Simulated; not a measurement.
# ErV2O8K3, a composed functional: a self-consistent calculation at fixed positions

Program: an electronic-structure code (development build), plane waves with its own PAW datasets. The cell is strained, with displaced atoms. It was generated, and needn't be a real material.

## Input

Lengths are in Å, energies in eV and positions fractional. Keys for the starting density, mixing and convergence are left out.

```yaml
crystal:
  lattice:
    - [5.90222266, 0.11582117, -0.0489708]
    - [-2.85080719, 5.03536946, 0.09598402]
    - [-0.06332689, 0.10676225, 7.5125788]
  atoms:
    - { symbol: Er, position: [0.00638576, 0.98731574, 0.51593023] }
    - { symbol: V, position: [0.64741462, 0.30527032, 0.74208971] }
    - { symbol: V, position: [0.33676792, 0.66296726, 0.24553103] }
    - { symbol: O, position: [0.67958085, 0.35882512, 0.96164086] }
    - { symbol: O, position: [0.298677, 0.62955636, 0.05319683] }
    - { symbol: O, position: [0.32367933, 0.15242064, 0.69221553] }
    - { symbol: O, position: [0.81424131, 0.15943975, 0.64406308] }
    - { symbol: O, position: [0.83621055, 0.66703687, 0.65798917] }
    - { symbol: O, position: [0.14282973, 0.32913791, 0.33383589] }
    - { symbol: O, position: [0.18921216, 0.81243983, 0.33147125] }
    - { symbol: O, position: [0.6572089, 0.83887535, 0.3267586] }
    - { symbol: K, position: [0.67816146, 0.32929121, 0.29274059] }
    - { symbol: K, position: [0.32805257, 0.6776414, 0.71511621] }
    - { symbol: K, position: [0.00444968, 0.98986164, 0.99656669] }
kpoints:
  mp_grid: { grid: [4, 4, 3], shift: [0.0, 0.0, 0.0] }
magnetization:
  spin_polarized: false
scf:
  occupations: { method: tetrahedron }
  lower_state_search: "off"
hamiltonian:
  pseudopotentials: { kind: paw }
  xc:
    exchange: { pbe: { weight: 1.0, kappa: 0.776, mu: 0.2493 } }
    correlation: lyp
basis:
  ecutwfc: 420
```

## Result

- Free energy: -27169.4999 eV per cell, -1940.6786 eV per atom (its zero depends on the PAW datasets)
- Valence electrons: 123
- k-points at the start of the run: 26
- Spin: not polarised

Electrons near each atom are the smooth valence density's integral over a sphere (radii in Å: Er 1.40, V 1.40, O 0.95, K 1.40). The spheres may overlap, only waves up to 11 Å⁻¹ are summed, and the values aren't ionic charges.

| Atom | Electrons |
|---|---|
| Er 1 | 20.52 |
| V 2 | 14.23 |
| V 3 | 15.78 |
| O 4 | 5.67 |
| O 5 | 6.03 |
| O 6 | 5.77 |
| O 7 | 5.74 |
| O 8 | 5.73 |
| O 9 | 5.69 |
| O 10 | 5.80 |
| O 11 | 5.70 |
| K 12 | 7.88 |
| K 13 | 7.86 |
| K 14 | 7.80 |

Long-wave Fourier components of the smooth valence density, as its integral over the cell times exp(-iG·r), in electrons:

| h k l | d, Å | Re | Im |
|---|---|---|---|
| 0 0 1 | 7.510 | -22.4 | 1.21 |
| 1 0 0 | 5.193 | 8.22 | -1.61 |
| 0 1 0 | 5.089 | 8.25 | 1.46 |
| 1 -1 0 | 5.018 | 3.98 | -1.28 |
| 1 0 -1 | 4.273 | -0.98 | -2.44 |
| 0 1 1 | 4.270 | -1.73 | 4.27 |
| 1 0 1 | 4.270 | -31.3 | -1.40 |
| 1 -1 -1 | 4.229 | -33.9 | -2.32 |
| 0 1 -1 | 4.157 | -34.8 | -5.76 |
| 1 -1 1 | 4.117 | 5.88 | 3.58 |
| 0 0 2 | 3.755 | -13.9 | -4.64 |
| 0 1 2 | 3.064 | 24.7 | -1.36 |
| 1 -1 -2 | 3.049 | 26.5 | 0.07 |
| 1 0 -2 | 3.044 | 29.3 | 5.22 |

This state isn't known to be the ground state.
